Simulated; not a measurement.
# SrF6Cr, r2SCAN: a self-consistent calculation at fixed positions

Program: an electronic-structure code (development build), plane waves with its own PAW datasets. The cell is strained, with displaced atoms. It was generated, and needn't be a real material.

## Input

Lengths are in Å, energies in eV and positions fractional. Keys for the starting density, mixing and convergence are left out.

```yaml
crystal:
  lattice:
    - [3.629609, 2.096203, 2.336884]
    - [-3.629485, 2.095453, 2.337363]
    - [-0.000587, -4.193187, 2.338497]
  atoms:
    - { symbol: Sr, position: [0.499318, 0.492356, 0.520462] }
    - { symbol: F, position: [0.29017, 0.879163, 0.279744] }
    - { symbol: F, position: [0.232947, 0.234981, 0.87817] }
    - { symbol: F, position: [0.874783, 0.283905, 0.267526] }
    - { symbol: F, position: [0.713244, 0.14182, 0.745983] }
    - { symbol: F, position: [0.127494, 0.722868, 0.75825] }
    - { symbol: F, position: [0.724796, 0.741434, 0.127047] }
    - { symbol: Cr, position: [0.041655, 0.969187, 0.012399] }
kpoints:
  mp_grid: { grid: [4, 4, 4], shift: [0.5, 0.5, 0.5] }
magnetization:
  spin_polarized: true
scf:
  occupations: { method: fermi_dirac }
hamiltonian:
  pseudopotentials: { kind: paw }
  xc: r2scan
basis:
  ecutwfc: 500
```

## Result

- Free energy: -11803.6235 eV per cell, -1475.4529 eV per atom (its zero depends on the PAW datasets)
- Energy extrapolated to zero smearing: -11803.6107 eV per cell
- Valence electrons: 66
- k-points at the start of the run: 32
- Spin: collinear
- Total spin moment of the cell: about 2.0 μB

Electrons near each atom are the smooth valence density's integral over a sphere (radii in Å: Sr 1.40, F 0.96, Cr 1.40). The spheres may overlap, only waves up to 11 Å⁻¹ are summed, and the values aren't ionic charges. The spin moments are the program's own, from other spheres that don't overlap.

| Atom | Electrons | Spin moment, μB |
|---|---|---|
| Sr 1 | 7.93 | 0.00 |
| F 2 | 6.75 | 0.03 |
| F 3 | 6.76 | -0.01 |
| F 4 | 6.69 | -0.01 |
| F 5 | 6.70 | -0.03 |
| F 6 | 6.79 | 0.04 |
| F 7 | 6.70 | -0.03 |
| Cr 8 | 15.01 | 1.58 |

Long-wave Fourier components of the smooth valence density, as its integral over the cell times exp(-iG·r), in electrons:

| h k l | d, Å | Re | Im |
|---|---|---|---|
| 0 0 1 | 4.683 | 11.8 | -0.05 |
| 0 1 0 | 4.681 | 10.8 | 1.18 |
| 1 0 0 | 4.681 | 9.69 | -2.74 |
| 1 0 -1 | 3.631 | 9.95 | -2.09 |
| 0 1 -1 | 3.630 | 9.12 | 3.48 |
| 1 -1 0 | 3.630 | 5.94 | -4.61 |
| 0 1 1 | 3.063 | 18.3 | 1.29 |
| 1 0 1 | 3.062 | 18.2 | -2.58 |
| 1 1 0 | 3.062 | 15.5 | -3.32 |
| 1 -1 -1 | 2.869 | 11.5 | -2.81 |
| 1 1 -1 | 2.869 | 14.0 | -1.96 |
| 1 -1 1 | 2.869 | 13.2 | -3.81 |
| 0 0 2 | 2.341 | -7.38 | 0.96 |
| 0 2 0 | 2.340 | -8.20 | 2.28 |

This state isn't known to be the ground state.
